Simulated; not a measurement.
# In8Rh2Lu2, r2SCAN: a self-consistent calculation at fixed positions

Program: an electronic-structure code (development build), plane waves with its own PAW datasets. The cell is a known structure type with other elements put in, then strained and with its atoms displaced. It was generated, and needn't be a real material.

## Input

Lengths are in Å, energies in eV and positions fractional. Keys for the starting density, mixing and convergence are left out.

```yaml
crystal:
  lattice:
    - [4.446484, 0.008278, 0.019619]
    - [2.207832, -8.24071, 0.046055]
    - [-0.033173, 0.032921, -7.568046]
  atoms:
    - { symbol: In, position: [0.505478, 0.001426, 0.994264] }
    - { symbol: In, position: [0.49859, 0.006512, 0.495523] }
    - { symbol: Rh, position: [0.762347, 0.455422, 0.747256] }
    - { symbol: Rh, position: [0.234167, 0.545195, 0.253088] }
    - { symbol: In, position: [0.306997, 0.363684, 0.954981] }
    - { symbol: In, position: [0.682076, 0.632057, 0.441401] }
    - { symbol: In, position: [0.684647, 0.637724, 0.047212] }
    - { symbol: In, position: [0.323077, 0.358571, 0.546501] }
    - { symbol: Lu, position: [0.12321, 0.744602, 0.74488] }
    - { symbol: Lu, position: [0.848078, 0.26178, 0.253833] }
    - { symbol: In, position: [0.933566, 0.127833, 0.745483] }
    - { symbol: In, position: [0.056467, 0.867574, 0.24731] }
kpoints:
  mp_grid: { grid: [4, 3, 3], shift: [0.5, 0.0, 0.5] }
magnetization:
  spin_polarized: false
scf:
  occupations: { method: fermi_dirac }
  lower_state_search: "off"
hamiltonian:
  pseudopotentials: { kind: paw }
  xc: r2scan
basis:
  ecutwfc: 500
```

## Result

- Free energy: -87217.9216 eV per cell, -7268.1601 eV per atom (its zero depends on the PAW datasets)
- Energy extrapolated to zero smearing: -87217.8520 eV per cell
- Valence electrons: 188
- k-points at the start of the run: 18
- Spin: not polarised

Electrons near each atom are the smooth valence density's integral over a sphere (radii in Å: In 1.40, Rh 1.40, Lu 1.40). The spheres may overlap, only waves up to 11 Å⁻¹ are summed, and the values aren't ionic charges.

| Atom | Electrons |
|---|---|
| In 1 | 11.45 |
| In 2 | 11.46 |
| Rh 3 | 16.31 |
| Rh 4 | 16.38 |
| In 5 | 11.54 |
| In 6 | 11.57 |
| In 7 | 11.55 |
| In 8 | 11.57 |
| Lu 9 | 22.66 |
| Lu 10 | 22.69 |
| In 11 | 11.50 |
| In 12 | 11.49 |

Long-wave Fourier components of the smooth valence density, as its integral over the cell times exp(-iG·r), in electrons:

| h k l | d, Å | Re | Im |
|---|---|---|---|
| 0 1 0 | 8.245 | -24.2 | -0.64 |
| 0 0 1 | 7.568 | -1.72 | -0.91 |
| 0 1 -1 | 5.600 | 9.91 | -0.77 |
| 0 1 1 | 5.551 | -9.24 | 3.04 |
| 1 0 0 | 4.297 | 11.4 | 3.16 |
| 1 1 0 | 4.289 | 15.8 | 3.34 |
| 0 2 0 | 4.122 | -4.86 | 0.39 |
| 0 0 2 | 3.784 | -34.5 | 0.97 |
| 1 1 -1 | 3.749 | 1.84 | 1.06 |
| 1 0 -1 | 3.747 | -7.01 | -2.24 |
| 1 0 1 | 3.727 | 6.98 | 2.61 |
| 1 1 1 | 3.714 | -5.79 | -1.40 |
| 0 2 -1 | 3.634 | 2.84 | 0.64 |
| 0 2 1 | 3.607 | -1.59 | 1.22 |

This state isn't known to be the ground state.
